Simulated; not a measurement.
# Hf2Ge2O8, a composed functional: a self-consistent calculation at fixed positions

Program: an electronic-structure code (development build), plane waves with its own PAW datasets. The cell is a known structure type with other elements put in, at an estimated volume. It was generated, and needn't be a real material.

## Input

Lengths are in Å, energies in eV and positions fractional. Keys for the starting density, mixing and convergence are left out.

```yaml
crystal:
  lattice:
    - [-3.276916, 3.276916, 2.973131]
    - [3.276916, -3.276916, 2.973131]
    - [3.276916, 3.276916, -2.973131]
  atoms:
    - { symbol: Hf, position: [0.875, 0.125, 0.75] }
    - { symbol: Hf, position: [0.125, 0.875, 0.25] }
    - { symbol: Ge, position: [0.375, 0.625, 0.75] }
    - { symbol: Ge, position: [0.625, 0.375, 0.25] }
    - { symbol: O, position: [0.2603, 0.1948, 0.0655] }
    - { symbol: O, position: [0.1948, 0.6293, 0.9345] }
    - { symbol: O, position: [0.6293, 0.1948, 0.4345] }
    - { symbol: O, position: [0.1948, 0.2603, 0.5655] }
    - { symbol: O, position: [0.7397, 0.8052, 0.9345] }
    - { symbol: O, position: [0.8052, 0.7397, 0.4345] }
    - { symbol: O, position: [0.3707, 0.8052, 0.5655] }
    - { symbol: O, position: [0.8052, 0.3707, 0.0655] }
kpoints:
  mp_grid: { grid: [4, 4, 4], shift: [0.0, 0.0, 0.0] }
magnetization:
  spin_polarized: false
scf:
  occupations: { method: fermi_dirac, width: 0.095 }
  lower_state_search: "off"
hamiltonian:
  pseudopotentials: { kind: paw }
  xc: { exchange: b88, correlation: pbe }
basis:
  ecutwfc: 420
```

## Result

- Free energy: -44680.0405 eV per cell, -3723.3367 eV per atom (its zero depends on the PAW datasets)
- Energy extrapolated to zero smearing: -44680.0405 eV per cell
- Valence electrons: 128
- k-points at the start of the run: 13
- Spin: not polarised

Electrons near each atom are the smooth valence density's integral over a sphere (radii in Å: Hf 1.40, Ge 1.40, O 0.95). The spheres may overlap, only waves up to 11 Å⁻¹ are summed, and the values aren't ionic charges.

| Atom | Electrons |
|---|---|
| Hf 1 | 24.21 |
| Hf 2 | 24.21 |
| Ge 3 | 17.19 |
| Ge 4 | 17.19 |
| O 5 | 5.98 |
| O 6 | 5.98 |
| O 7 | 5.98 |
| O 8 | 5.98 |
| O 9 | 5.98 |
| O 10 | 5.98 |
| O 11 | 5.98 |
| O 12 | 5.98 |

Long-wave Fourier components of the smooth valence density, as the integral over the cell of the density times exp(-iG·r), in electrons:

| h k l | d, Å | Re | Im |
|---|---|---|---|
| 0 1 0 | 4.404 | 12.9 | 0.00 |
| 0 1 -1 | 4.404 | -12.9 | 0.00 |
| 1 0 0 | 4.404 | 12.9 | 0.00 |
| 1 0 -1 | 4.404 | 12.9 | 0.00 |
| 1 -1 1 | 3.277 | -62.4 | 0.00 |
| 1 -1 -1 | 3.277 | 62.4 | 0.00 |
| 0 1 1 | 2.629 | -0.23 | 0.00 |
| 0 1 -2 | 2.629 | 0.23 | 0.00 |
| 1 0 1 | 2.629 | 0.23 | 0.00 |
| 1 0 -2 | 2.629 | 0.23 | 0.00 |
| 1 -2 0 | 2.629 | 0.23 | 0.00 |
| 1 -2 1 | 2.629 | 0.23 | 0.00 |
| 2 -1 0 | 2.629 | 0.23 | 0.00 |
| 2 -1 -1 | 2.629 | -0.23 | 0.00 |

This state isn't known to be the ground state.
